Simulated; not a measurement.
# Ge2Nd2Co2, a composed functional: a self-consistent calculation at fixed positions

Program: an electronic-structure code (development build), plane waves with its own PAW datasets. The cell matches entry 1528195 of the Crystallography Open Database, at 1.038 times its volume per atom.

## Input

Lengths are in Å, energies in eV and positions fractional. Keys for the starting density, mixing and convergence are left out.

```yaml
crystal:
  lattice:
    - [4.191495, 0.0, 0.0]
    - [0.0, 4.191495, 0.0]
    - [0.0, 0.0, 6.869394]
  atoms:
    - { symbol: Ge, position: [0.0, 0.5, 0.81] }
    - { symbol: Ge, position: [0.5, 0.0, 0.19] }
    - { symbol: Nd, position: [0.0, 0.5, 0.31] }
    - { symbol: Nd, position: [0.5, 0.0, 0.69] }
    - { symbol: Co, position: [0.0, 0.0, 0.0] }
    - { symbol: Co, position: [0.5, 0.5, 0.0] }
kpoints:
  mp_grid: { grid: [3, 3, 2], shift: [0, 0, 0] }
magnetization:
  spin_polarized: false
scf:
  occupations: { method: cold, width: 0.1607 }
hamiltonian:
  pseudopotentials: { kind: paw }
  xc:
    exchange: pbe
    correlation: pbe
    exx: { coeff: 0.485, omega: 0.305 }
basis:
  ecutwfc: 420
```

## Result

The hybrid ran on the mesh above. Its free energy and density were then corrected to a 4×4×3 mesh, by adding the change that a PBE run showed between the two meshes.

- Free energy: -33504.9019 eV per cell, -5584.1503 eV per atom (its zero depends on the PAW datasets)
- Valence electrons: 90
- Spin: not polarised

Electrons near each atom are the smooth valence density's integral over a sphere (radii in Å: Ge 1.40, Nd 1.40, Co 1.39). The spheres may overlap, only waves up to 11 Å⁻¹ are summed, and the values aren't ionic charges.

| Atom | Electrons |
|---|---|
| Ge 1 | 13.22 |
| Ge 2 | 13.22 |
| Nd 3 | 11.47 |
| Nd 4 | 11.47 |
| Co 5 | 16.92 |
| Co 6 | 16.92 |

Long-wave Fourier components of the smooth valence density, as its integral over the cell times exp(-iG·r), in electrons:

| h k l | d, Å | Re | Im |
|---|---|---|---|
| 0 0 1 | 6.869 | 32.9 | 0.00 |
| 0 1 0 | 4.191 | 0.04 | -0.02 |
| 1 0 0 | 4.191 | 0.04 | 0.03 |
| 0 1 1 | 3.578 | -0.04 | -5.09 |
| 0 1 -1 | 3.578 | -0.03 | 5.10 |
| 1 0 1 | 3.578 | -0.05 | 5.10 |
| 1 0 -1 | 3.578 | -0.05 | -5.14 |
| 0 0 2 | 3.435 | 0.31 | 0.01 |
| 1 1 0 | 2.964 | -6.75 | 0.02 |
| 1 -1 0 | 2.964 | -6.80 | 0.04 |
| 1 1 1 | 2.721 | 21.6 | -0.02 |
| 1 1 -1 | 2.721 | 21.6 | -0.01 |
| 1 -1 1 | 2.721 | 21.6 | -0.05 |
| 1 -1 -1 | 2.721 | 21.6 | -0.03 |

This state isn't known to be the ground state.
